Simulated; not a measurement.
# TaAl3, r2SCAN: a self-consistent calculation at fixed positions

Program: an electronic-structure code (development build), plane waves with its own PAW datasets. The cell is strained, with displaced atoms. It was generated, and needn't be a real material.

## Input

Lengths are in Å, energies in eV and positions fractional. Keys for the starting density, mixing and convergence are left out.

```yaml
crystal:
  lattice:
    - [0.008541, 3.827862, -0.005959]
    - [3.924498, 0.008541, 0.01062]
    - [1.954713, 1.924826, -4.211421]
  atoms:
    - { symbol: Ta, position: [0.534847, 0.488286, 0.989686] }
    - { symbol: Al, position: [0.016032, 0.993009, 0.002378] }
    - { symbol: Al, position: [0.792761, 0.230364, 0.516337] }
    - { symbol: Al, position: [0.249722, 0.768888, 0.503958] }
kpoints:
  mp_grid: { grid: [5, 5, 4], shift: [0.5, 0.5, 0.0] }
magnetization:
  spin_polarized: false
scf:
  occupations: { method: fermi_dirac, width: 0.1314 }
  lower_state_search: "off"
hamiltonian:
  pseudopotentials: { kind: paw }
  xc: r2scan
basis:
  ecutwfc: 500
```

## Result

- Free energy: -11566.7804 eV per cell, -2891.6951 eV per atom (its zero depends on the PAW datasets)
- Energy extrapolated to zero smearing: -11566.7618 eV per cell
- Valence electrons: 22
- k-points at the start of the run: 51
- Spin: not polarised

Electrons near each atom are the smooth valence density's integral over a sphere (radii in Å: Ta 1.40, Al 1.40). The spheres may overlap, only waves up to 11 Å⁻¹ are summed, and the values aren't ionic charges.

| Atom | Electrons |
|---|---|
| Ta 1 | 11.32 |
| Al 2 | 2.37 |
| Al 3 | 2.36 |
| Al 4 | 2.36 |

Long-wave Fourier components of the smooth valence density, as its integral over the cell times exp(-iG·r), in electrons:

| h k l | d, Å | Re | Im |
|---|---|---|---|
| 0 0 1 | 4.214 | 7.65 | 0.76 |
| 0 1 0 | 3.565 | -6.75 | -0.56 |
| 0 1 1 | 3.550 | -7.09 | -1.08 |
| 1 0 1 | 3.489 | -7.14 | 1.16 |
| 1 0 0 | 3.481 | -6.44 | 1.59 |
| 1 1 1 | 2.746 | 5.55 | -0.36 |
| 1 -1 0 | 2.734 | 5.31 | -1.67 |
| 1 1 0 | 2.302 | 4.37 | -0.64 |
| 1 -1 1 | 2.300 | 4.29 | -0.99 |
| 1 1 2 | 2.299 | 4.43 | -0.07 |
| 0 1 -1 | 2.290 | -4.31 | -0.03 |
| 1 -1 -1 | 2.287 | 4.04 | -1.51 |
| 0 1 2 | 2.278 | -4.17 | -0.86 |
| 1 0 2 | 2.268 | -4.21 | 0.37 |

This state isn't known to be the ground state.
